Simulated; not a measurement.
# RbF3Pb, PBE: a self-consistent calculation at fixed positions

Program: an electronic-structure code (development build), plane waves with its own PAW datasets. The cell is a known structure type with other elements put in, at an estimated volume. It was generated, and needn't be a real material.

## Input

Lengths are in Å, energies in eV and positions fractional. Keys for the starting density, mixing and convergence are left out.

```yaml
crystal:
  lattice:
    - [4.742936, 0.0, 0.0]
    - [0.0, 4.742936, 0.0]
    - [0.0, 0.0, 4.742936]
  atoms:
    - { symbol: Rb, position: [0.5, 0.5, 0.5] }
    - { symbol: F, position: [0.5, 0.0, 0.0] }
    - { symbol: F, position: [0.0, 0.5, 0.0] }
    - { symbol: F, position: [0.0, 0.0, 0.5] }
    - { symbol: Pb, position: [0.0, 0.0, 0.0] }
kpoints:
  mp_grid: { grid: [4, 4, 4], shift: [0.5, 0.5, 0.5] }
magnetization:
  spin_polarized: false
scf:
  occupations: { method: fermi_dirac }
  lower_state_search: "off"
hamiltonian:
  pseudopotentials: { kind: paw }
  xc: pbe
basis:
  ecutwfc: 420
```

## Result

- Free energy: -17602.8043 eV per cell, -3520.5609 eV per atom (its zero depends on the PAW datasets)
- Energy extrapolated to zero smearing: -17602.8043 eV per cell
- Valence electrons: 44
- k-points at the start of the run: 4
- Spin: not polarised

Electrons near each atom are the smooth valence density's integral over a sphere (radii in Å: Rb 1.40, F 0.96, Pb 1.40). The spheres may overlap, only waves up to 11 Å⁻¹ are summed, and the values aren't ionic charges.

| Atom | Electrons |
|---|---|
| Rb 1 | 7.43 |
| F 2 | 6.68 |
| F 3 | 6.68 |
| F 4 | 6.68 |
| Pb 5 | 11.89 |

Long-wave Fourier components of the smooth valence density, as its integral over the cell times exp(-iG·r), in electrons:

| h k l | d, Å | Re | Im |
|---|---|---|---|
| 0 0 1 | 4.743 | 10.6 | 0.00 |
| 0 1 0 | 4.743 | 10.6 | 0.00 |
| 1 0 0 | 4.743 | 10.6 | 0.00 |
| 0 1 1 | 3.354 | 7.17 | 0.00 |
| 0 1 -1 | 3.354 | 7.17 | 0.00 |
| 1 0 1 | 3.354 | 7.17 | 0.00 |
| 1 0 -1 | 3.354 | 7.17 | 0.00 |
| 1 1 0 | 3.354 | 7.17 | 0.00 |
| 1 -1 0 | 3.354 | 7.17 | 0.00 |
| 1 1 1 | 2.738 | -12.6 | 0.00 |
| 1 1 -1 | 2.738 | -12.6 | 0.00 |
| 1 -1 1 | 2.738 | -12.6 | 0.00 |
| 1 -1 -1 | 2.738 | -12.6 | 0.00 |
| 0 0 2 | 2.372 | 22.7 | 0.00 |

This state isn't known to be the ground state.
